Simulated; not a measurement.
# Ge2Pt2Mn2, PBE: a self-consistent calculation at fixed positions

Program: an electronic-structure code (development build), plane waves with its own PAW datasets. The cell is a known structure type with other elements put in, then strained and with its atoms displaced. It was generated, and needn't be a real material.

## Input

Lengths are in Å, energies in eV and positions fractional. Keys for the starting density, mixing and convergence are left out.

```yaml
crystal:
  lattice:
    - [4.501132, 0.095978, 0.070174]
    - [-2.167446, 3.845244, -0.058318]
    - [0.090409, -0.03456, 5.67229]
  atoms:
    - { symbol: Ge, position: [0.372808, 0.735155, 0.741763] }
    - { symbol: Ge, position: [0.658401, 0.333691, 0.241892] }
    - { symbol: Pt, position: [0.29816, 0.629551, 0.294001] }
    - { symbol: Pt, position: [0.687268, 0.314476, 0.740598] }
    - { symbol: Mn, position: [0.028828, 0.034076, 0.962856] }
    - { symbol: Mn, position: [0.033788, 0.960192, 0.504384] }
kpoints:
  mp_grid: { grid: [5, 5, 3], shift: [0.0, 0.0, 0.5] }
magnetization:
  spin_polarized: false
scf:
  occupations: { method: fermi_dirac }
  lower_state_search: "off"
hamiltonian:
  pseudopotentials: { kind: paw }
  xc: pbe
basis:
  ecutwfc: 420
```

## Result

- Free energy: -41431.7581 eV per cell, -6905.2930 eV per atom (its zero depends on the PAW datasets)
- Energy extrapolated to zero smearing: -41431.5538 eV per cell
- Valence electrons: 94
- k-points at the start of the run: 38
- Spin: not polarised

Electrons near each atom are the smooth valence density's integral over a sphere (radii in Å: Ge 1.40, Pt 1.40, Mn 1.40). The spheres may overlap, only waves up to 11 Å⁻¹ are summed, and the values aren't ionic charges.

| Atom | Electrons |
|---|---|
| Ge 1 | 13.20 |
| Ge 2 | 12.90 |
| Pt 3 | 17.06 |
| Pt 4 | 17.05 |
| Mn 5 | 14.17 |
| Mn 6 | 14.34 |

Long-wave Fourier components of the smooth valence density, as its integral over the cell times exp(-iG·r), in electrons:

| h k l | d, Å | Re | Im |
|---|---|---|---|
| 0 0 1 | 5.670 | -5.52 | 4.04 |
| 1 0 0 | 3.968 | 0.69 | -3.79 |
| 0 1 0 | 3.890 | 2.37 | -0.70 |
| 1 -1 0 | 3.823 | -5.13 | -4.27 |
| 1 0 1 | 3.284 | -4.28 | 3.76 |
| 0 1 -1 | 3.228 | 1.45 | -17.6 |
| 1 -1 1 | 3.220 | 4.45 | 0.32 |
| 1 0 -1 | 3.218 | 6.22 | 3.46 |
| 0 1 1 | 3.188 | 2.49 | 2.40 |
| 1 -1 -1 | 3.121 | 1.60 | 3.80 |
| 0 0 2 | 2.835 | -18.5 | 6.26 |
| 1 0 2 | 2.330 | 36.8 | -1.55 |
| 1 -1 2 | 2.314 | 28.3 | 0.21 |
| 0 1 -2 | 2.305 | 31.0 | 0.52 |

This state isn't known to be the ground state.
